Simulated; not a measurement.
# InLaPt2, HSE06 with spin-orbit coupling: a self-consistent calculation at fixed positions

Program: an electronic-structure code (development build), plane waves with its own PAW datasets. The cell is a known structure type with other elements put in, then strained and with its atoms displaced. It was generated, and needn't be a real material.

## Input

Lengths are in Å, energies in eV and positions fractional. Keys for the starting density, mixing and convergence are left out.

```yaml
crystal:
  lattice:
    - [-0.025221, 3.413178, 3.496326]
    - [3.398697, 0.027673, 3.443433]
    - [3.430464, 3.39205, -0.004094]
  atoms:
    - { symbol: In, position: [0.988346, 0.054599, 0.968153] }
    - { symbol: La, position: [0.510362, 0.504276, 0.488315] }
    - { symbol: Pt, position: [0.207137, 0.31105, 0.260765] }
    - { symbol: Pt, position: [0.734679, 0.761483, 0.746168] }
kpoints:
  mp_grid: { grid: [3, 3, 3], shift: [0, 0, 0] }
magnetization:
  noncollinear: true
  spin_orbit: true
scf:
  occupations: { method: fermi_dirac }
hamiltonian:
  pseudopotentials: { kind: paw_fr }
  xc: hse06
basis:
  ecutwfc: 420
```

## Result

The hybrid ran on the mesh above. Its free energy and density were then corrected to a 5×5×5 mesh, by adding the change that a PBE run showed between the two meshes.

- Free energy: -36929.7989 eV per cell, -9232.4497 eV per atom (its zero depends on the PAW datasets)
- Valence electrons: 60
- k-points at the start of the run: 14
- Spin: spinor wavefunctions, with every site's spin moment under 0.01 μB

Electrons near each atom are the smooth valence density's integral over a sphere (radii in Å: In 1.40, La 1.40, Pt 1.40). The spheres may overlap, only waves up to 11 Å⁻¹ are summed, and the values aren't ionic charges.

| Atom | Electrons |
|---|---|
| In 1 | 11.52 |
| La 2 | 8.39 |
| Pt 3 | 17.07 |
| Pt 4 | 17.06 |

Long-wave Fourier components of the smooth valence density, as its integral over the cell times exp(-iG·r), in electrons:

| h k l | d, Å | Re | Im |
|---|---|---|---|
| 1 0 0 | 3.997 | 5.59 | 1.50 |
| 0 0 1 | 3.964 | 1.91 | 1.43 |
| 1 1 1 | 3.959 | 6.37 | -0.74 |
| 0 1 0 | 3.916 | -1.24 | -1.99 |
| 1 1 0 | 3.471 | -11.4 | -1.64 |
| 0 1 1 | 3.427 | -9.93 | 4.97 |
| 1 0 1 | 3.389 | -11.0 | -1.59 |
| 1 0 -1 | 2.459 | 25.7 | 2.40 |
| 2 1 1 | 2.442 | 25.9 | 1.82 |
| 1 2 1 | 2.419 | 23.8 | -7.33 |
| 1 1 2 | 2.412 | 25.2 | -0.58 |
| 0 1 -1 | 2.408 | 24.2 | -6.81 |
| 1 -1 0 | 2.407 | 23.1 | 8.94 |
| 2 1 0 | 2.104 | 3.16 | -0.79 |

This state isn't known to be the ground state.
